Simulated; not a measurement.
# SbI2, Hartree-Fock: a self-consistent calculation at fixed positions

Program: an electronic-structure code (development build), plane waves with its own PAW datasets. The cell is a known structure type with other elements put in, at an estimated volume. It was generated, and needn't be a real material.

## Input

Lengths are in Å, energies in eV and positions fractional. Keys for the starting density, mixing and convergence are left out.

```yaml
crystal:
  lattice:
    - [2.236834, 3.874306, 0.0]
    - [-2.236834, 3.874306, 0.0]
    - [0.0, 0.0, 6.950162]
  atoms:
    - { symbol: Sb, position: [0.0, 0.0, 0.0] }
    - { symbol: I, position: [0.33333, 0.33334, 0.25] }
    - { symbol: I, position: [0.66667, 0.66666, 0.75] }
kpoints:
  mp_grid: { grid: [3, 3, 2], shift: [0, 0, 0] }
magnetization:
  spin_polarized: false
scf:
  occupations: { method: fermi_dirac }
hamiltonian:
  pseudopotentials: { kind: paw }
  xc: hf
basis:
  ecutwfc: 420
```

## Result

The hybrid ran on the mesh above. Its free energy and density were then corrected to a 5×5×3 mesh, by adding the change that a PBE run showed between the two meshes.

- Free energy: -21322.3422 eV per cell, -7107.4474 eV per atom (its zero depends on the PAW datasets)
- Valence electrons: 49
- k-points at the start of the run: 6
- Spin: not polarised

Electrons near each atom are the smooth valence density's integral over a sphere (radii in Å: Sb 1.40, I 1.40). The spheres may overlap, only waves up to 11 Å⁻¹ are summed, and the values aren't ionic charges.

| Atom | Electrons |
|---|---|
| Sb 1 | 12.69 |
| I 2 | 15.07 |
| I 3 | 15.07 |

Long-wave Fourier components of the smooth valence density, as its integral over the cell times exp(-iG·r), in electrons:

| h k l | d, Å | Re | Im |
|---|---|---|---|
| 0 0 1 | 6.950 | 13.1 | 0.00 |
| 0 1 0 | 3.874 | -1.69 | 0.00 |
| 1 1 0 | 3.874 | -1.69 | 0.00 |
| 1 0 0 | 3.874 | -1.69 | 0.00 |
| 0 0 2 | 3.475 | -13.0 | 0.00 |
| 0 1 1 | 3.384 | -9.68 | 0.00 |
| 0 1 -1 | 3.384 | 28.8 | 0.00 |
| 1 1 1 | 3.384 | 28.8 | 0.00 |
| 1 1 -1 | 3.384 | -9.68 | 0.00 |
| 1 0 1 | 3.384 | -9.68 | 0.00 |
| 1 0 -1 | 3.384 | 28.8 | 0.00 |
| 0 1 2 | 2.587 | 16.3 | 0.00 |
| 0 1 -2 | 2.587 | 16.5 | 0.00 |
| 1 1 2 | 2.587 | 16.5 | 0.00 |

This state isn't known to be the ground state.
